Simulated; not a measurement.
# Cu4S2O10, PBE: a self-consistent calculation at fixed positions

Program: an electronic-structure code (development build), plane waves with its own PAW datasets. The cell is strained, with displaced atoms. It was generated, and needn't be a real material.

## Input

Lengths are in Å, energies in eV and positions fractional. Keys for the starting density, mixing and convergence are left out.

```yaml
crystal:
  lattice:
    - [4.611609, 3.139116, 0.048703]
    - [4.601229, -3.123724, -0.017101]
    - [-0.615498, -3.199613, -6.469233]
  atoms:
    - { symbol: Cu, position: [0.500906, 0.001293, 0.997912] }
    - { symbol: Cu, position: [0.006733, 0.499752, 0.997431] }
    - { symbol: Cu, position: [0.854783, 0.070555, 0.789358] }
    - { symbol: Cu, position: [0.146689, 0.920293, 0.213022] }
    - { symbol: S, position: [0.281753, 0.608856, 0.687962] }
    - { symbol: S, position: [0.710383, 0.397471, 0.310227] }
    - { symbol: O, position: [0.472968, 0.710392, 0.765588] }
    - { symbol: O, position: [0.508303, 0.303879, 0.21786] }
    - { symbol: O, position: [0.838239, 0.292885, 0.539546] }
    - { symbol: O, position: [0.159474, 0.706449, 0.460157] }
    - { symbol: O, position: [0.123429, 0.156998, 0.97881] }
    - { symbol: O, position: [0.859723, 0.859009, 0.012331] }
    - { symbol: O, position: [0.440808, 0.299106, 0.7492] }
    - { symbol: O, position: [0.946363, 0.314837, 0.254326] }
    - { symbol: O, position: [0.564724, 0.697507, 0.244401] }
    - { symbol: O, position: [0.053514, 0.686931, 0.749541] }
kpoints:
  mp_grid: { grid: [4, 4, 3], shift: [0.5, 0.0, 0.0] }
magnetization:
  spin_polarized: false
scf:
  occupations: { method: gaussian, width: 0.0662 }
  lower_state_search: "off"
hamiltonian:
  pseudopotentials: { kind: paw }
  xc: pbe
basis:
  ecutwfc: 420
```

## Result

- Free energy: -33967.4182 eV per cell, -2122.9636 eV per atom (its zero depends on the PAW datasets)
- Energy extrapolated to zero smearing: -33967.4111 eV per cell
- Valence electrons: 148
- k-points at the start of the run: 24
- Spin: not polarised

Electrons near each atom are the smooth valence density's integral over a sphere (radii in Å: Cu 1.40, S 1.32, O 0.95). The spheres may overlap, only waves up to 11 Å⁻¹ are summed, and the values aren't ionic charges.

| Atom | Electrons |
|---|---|
| Cu 1 | 19.05 |
| Cu 2 | 19.02 |
| Cu 3 | 19.23 |
| Cu 4 | 19.03 |
| S 5 | 10.79 |
| S 6 | 10.70 |
| O 7 | 6.06 |
| O 8 | 5.99 |
| O 9 | 5.96 |
| O 10 | 5.99 |
| O 11 | 5.74 |
| O 12 | 5.77 |
| O 13 | 5.93 |
| O 14 | 6.01 |
| O 15 | 6.00 |
| O 16 | 6.04 |

Long-wave Fourier components of the smooth valence density, as its integral over the cell times exp(-iG·r), in electrons:

| h k l | d, Å | Re | Im |
|---|---|---|---|
| 0 0 1 | 6.433 | 42.0 | 0.81 |
| 1 0 -1 | 4.926 | 16.5 | -0.43 |
| 0 1 0 | 4.859 | 16.4 | 0.60 |
| 0 1 1 | 4.734 | 21.9 | 0.54 |
| 1 0 0 | 4.684 | 21.0 | -0.79 |
| 1 1 0 | 4.584 | 10.5 | 1.76 |
| 1 1 -1 | 3.919 | -9.68 | 2.10 |
| 1 1 1 | 3.572 | -57.5 | 0.81 |
| 1 0 -2 | 3.426 | 13.5 | -1.78 |
| 0 1 -1 | 3.363 | 11.1 | -1.54 |
| 0 1 2 | 3.241 | -4.74 | -0.47 |
| 0 0 2 | 3.217 | -10.4 | 0.68 |
| 1 0 1 | 3.190 | -7.53 | 0.31 |
| 1 -1 -1 | 3.131 | 18.6 | 1.88 |

This state isn't known to be the ground state.
